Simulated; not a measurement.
# Na2Y2Au2Te6, a composed functional: a self-consistent calculation at fixed positions

Program: an electronic-structure code (development build), plane waves with its own PAW datasets. The cell is a known structure type with other elements put in, then strained and with its atoms displaced. It was generated, and needn't be a real material.

## Input

Lengths are in Å, energies in eV and positions fractional. Keys for the starting density, mixing and convergence are left out.

```yaml
crystal:
  lattice:
    - [4.353547, -0.000191, -7.6e-05]
    - [2.17709, -7.214182, -0.000452]
    - [0.000193, -0.000631, -11.016946]
  atoms:
    - { symbol: Na, position: [0.744746, 0.489426, 0.752922] }
    - { symbol: Na, position: [0.222788, 0.527769, 0.253919] }
    - { symbol: "Y", position: [0.999071, 0.001841, 0.997191] }
    - { symbol: "Y", position: [0.003242, 0.994719, 0.502278] }
    - { symbol: Au, position: [0.472636, 0.050556, 0.7452] }
    - { symbol: Au, position: [0.54149, 0.930654, 0.251238] }
    - { symbol: Te, position: [0.385343, 0.275535, 0.951055] }
    - { symbol: Te, position: [0.62958, 0.717136, 0.448493] }
    - { symbol: Te, position: [0.64222, 0.723802, 0.047829] }
    - { symbol: Te, position: [0.362622, 0.281693, 0.550289] }
    - { symbol: Te, position: [0.109375, 0.838825, 0.746773] }
    - { symbol: Te, position: [0.932921, 0.158599, 0.248786] }
kpoints:
  mp_grid: { grid: [4, 3, 2], shift: [0.5, 0.0, 0.5] }
magnetization:
  spin_polarized: false
scf:
  occupations: { method: fermi_dirac }
  lower_state_search: "off"
hamiltonian:
  pseudopotentials: { kind: paw }
  xc: { exchange: { rpw86: 0.43, rpbe: 0.57 }, correlation: pbesol }
basis:
  ecutwfc: 420
```

## Result

- Free energy: -79266.9069 eV per cell, -6605.5756 eV per atom (its zero depends on the PAW datasets)
- Energy extrapolated to zero smearing: -79266.8094 eV per cell
- Valence electrons: 174
- k-points at the start of the run: 12
- Spin: not polarised

Electrons near each atom are the smooth valence density's integral over a sphere (radii in Å: Na 1.40, Y 1.40, Au 1.40, Te 1.40). The spheres may overlap, only waves up to 11 Å⁻¹ are summed, and the values aren't ionic charges.

| Atom | Electrons |
|---|---|
| Na 1 | 8.16 |
| Na 2 | 8.16 |
| Y 3 | 8.92 |
| Y 4 | 8.90 |
| Au 5 | 17.96 |
| Au 6 | 17.94 |
| Te 7 | 14.20 |
| Te 8 | 14.22 |
| Te 9 | 14.21 |
| Te 10 | 14.19 |
| Te 11 | 14.31 |
| Te 12 | 14.23 |

Long-wave Fourier components of the smooth valence density, as its integral over the cell times exp(-iG·r), in electrons:

| h k l | d, Å | Re | Im |
|---|---|---|---|
| 0 0 1 | 11.017 | -0.79 | 0.30 |
| 0 1 0 | 7.214 | 39.3 | 3.08 |
| 0 1 1 | 6.036 | 8.00 | 0.17 |
| 0 1 -1 | 6.035 | -7.24 | -1.34 |
| 0 0 2 | 5.508 | -14.6 | -0.42 |
| 0 1 2 | 4.378 | -19.1 | -4.12 |
| 0 1 -2 | 4.378 | -17.8 | -0.75 |
| 1 1 0 | 4.168 | -21.0 | -2.18 |
| 1 0 0 | 4.168 | -25.6 | -0.37 |
| 1 1 1 | 3.898 | -11.0 | 3.25 |
| 1 1 -1 | 3.898 | 11.5 | -1.56 |
| 1 0 1 | 3.898 | 13.8 | -1.01 |
| 1 0 -1 | 3.898 | -14.1 | 5.86 |
| 0 0 3 | 3.672 | 2.97 | 0.68 |

This state isn't known to be the ground state.
